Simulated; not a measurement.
# Cl2V4ZnNi4Hf, a composed functional: a self-consistent calculation at fixed positions

Program: an electronic-structure code (development build), plane waves with its own PAW datasets. The cell is a stack of two films. It was generated, and needn't be a real material.

## Input

Lengths are in Å, energies in eV and positions fractional. Keys for the starting density, mixing and convergence are left out.

```yaml
crystal:
  lattice:
    - [4.664707, 0.064659, -0.007679]
    - [2.276356, -4.112968, 0.005907]
    - [-0.022819, -0.033444, 13.919468]
  atoms:
    - { symbol: Cl, position: [0.706072, 0.899693, 0.089465] }
    - { symbol: Cl, position: [0.707767, 0.906837, 0.44619] }
    - { symbol: V, position: [0.047086, 0.242087, 0.268677] }
    - { symbol: V, position: [0.023007, 0.232146, 0.623887] }
    - { symbol: V, position: [0.368545, 0.548631, 0.264895] }
    - { symbol: V, position: [0.423405, 0.517616, 0.623345] }
    - { symbol: Zn, position: [0.782704, 0.545937, 0.943251] }
    - { symbol: Ni, position: [0.925348, 0.756463, 0.787421] }
    - { symbol: Ni, position: [0.100175, 0.910292, 0.905476] }
    - { symbol: Ni, position: [0.43166, 0.739317, 0.78914] }
    - { symbol: Ni, position: [0.945149, 0.27194, 0.792224] }
    - { symbol: Hf, position: [0.407265, 0.247772, 0.872767] }
kpoints:
  mp_grid: { grid: [5, 4, 2], shift: [0.0, 0.0, 0.0] }
magnetization:
  spin_polarized: false
scf:
  occupations: { method: fermi_dirac }
  lower_state_search: "off"
hamiltonian:
  pseudopotentials: { kind: paw }
  xc: { exchange: r2scan, correlation: pbesol }
basis:
  ecutwfc: 500
```

## Result

- Free energy: -56318.4240 eV per cell, -4693.2020 eV per atom (its zero depends on the PAW datasets)
- Energy extrapolated to zero smearing: -56318.1614 eV per cell
- Valence electrons: 176
- k-points at the start of the run: 22
- Spin: not polarised

Electrons near each atom are the smooth valence density's integral over a sphere (radii in Å: Cl 1.28, V 1.40, Zn 1.40, Ni 1.38, Hf 1.40). The spheres may overlap, only waves up to 11 Å⁻¹ are summed, and the values aren't ionic charges.

| Atom | Electrons |
|---|---|
| Cl 1 | 6.14 |
| Cl 2 | 6.09 |
| V 3 | 11.73 |
| V 4 | 11.88 |
| V 5 | 11.72 |
| V 6 | 11.84 |
| Zn 7 | 11.39 |
| Ni 8 | 18.16 |
| Ni 9 | 18.22 |
| Ni 10 | 18.23 |
| Ni 11 | 18.39 |
| Hf 12 | 24.12 |

Long-wave Fourier components of the smooth valence density, as its integral over the cell times exp(-iG·r), in electrons:

| h k l | d, Å | Re | Im |
|---|---|---|---|
| 0 0 1 | 13.919 | 35.1 | 70.6 |
| 0 0 2 | 6.960 | -45.9 | 50.8 |
| 0 0 3 | 4.640 | -28.9 | 29.3 |
| 0 1 0 | 4.144 | -8.26 | -4.16 |
| 1 0 0 | 4.113 | 12.7 | -11.8 |
| 1 1 0 | 4.018 | 10.8 | -12.0 |
| 0 1 1 | 3.977 | 3.76 | 6.46 |
| 0 1 -1 | 3.967 | 12.3 | 4.28 |
| 1 0 -1 | 3.950 | 0.44 | -8.61 |
| 1 0 1 | 3.938 | 5.22 | 7.91 |
| 1 1 -1 | 3.861 | -12.8 | -2.64 |
| 1 1 1 | 3.860 | 3.08 | 9.36 |
| 0 1 2 | 3.568 | 10.8 | 11.8 |
| 0 1 -2 | 3.553 | 14.3 | -9.25 |

This state isn't known to be the ground state.
